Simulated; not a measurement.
# I, PBE: a self-consistent calculation at fixed positions

Program: an electronic-structure code (development build), plane waves with its own PAW datasets. The system is an isolated atom, molecule or cluster in a periodic box.

## Input

Lengths are in Å, energies in eV and positions fractional. Keys for the starting density, mixing and convergence are left out.

```yaml
crystal:
  lattice:
    - [9.591101, 0.0, 0.0]
    - [0.0, 7.54436, 0.0]
    - [0.0, 0.0, 9.650786]
  atoms:
    - { symbol: I, position: [0.764534, 0.324653, 0.541434] }
kpoints:
  mp_grid: { grid: [1, 1, 1], shift: [0.0, 0.0, 0.0] }
magnetization:
  spin_polarized: false
scf:
  occupations: { method: fermi_dirac }
  lower_state_search: "off"
hamiltonian:
  pseudopotentials: { kind: paw }
  xc: pbe
basis:
  ecutwfc: 420
```

## Result

- Free energy: -7511.6620 eV per cell, -7511.6620 eV per atom (its zero depends on the PAW datasets)
- Energy extrapolated to zero smearing: -7511.5269 eV per cell
- Valence electrons: 17
- k-points at the start of the run: 1
- Spin: not polarised

Electrons near each atom are the smooth valence density's integral over a sphere (radii in Å: I 1.40). The spheres may overlap, only waves up to 11 Å⁻¹ are summed, and the values aren't ionic charges.

| Atom | Electrons |
|---|---|
| I 1 | 14.88 |

Long-wave Fourier components of the smooth valence density, as its integral over the cell times exp(-iG·r), in electrons:

| h k l | d, Å | Re | Im |
|---|---|---|---|
| 0 0 1 | 9.651 | -15.5 | 4.12 |
| 1 0 0 | 9.591 | 1.46 | 15.9 |
| 0 1 0 | 7.544 | -6.96 | -13.7 |
| 1 0 1 | 6.803 | -5.19 | -14.1 |
| 1 0 -1 | 6.803 | 2.54 | -14.9 |
| 0 1 1 | 5.944 | 9.70 | 10.8 |
| 0 1 -1 | 5.944 | 3.01 | 14.2 |
| 1 1 0 | 5.930 | 12.3 | -7.73 |
| 1 -1 0 | 5.930 | -13.5 | -5.36 |
| 1 1 1 | 5.052 | -9.38 | 10.1 |
| 1 1 -1 | 5.052 | -13.2 | 4.07 |
| 1 -1 1 | 5.052 | 13.7 | 1.61 |
| 1 -1 -1 | 5.052 | 11.1 | 8.20 |
| 0 0 2 | 4.825 | 11.7 | -6.72 |

This state isn't known to be the ground state.
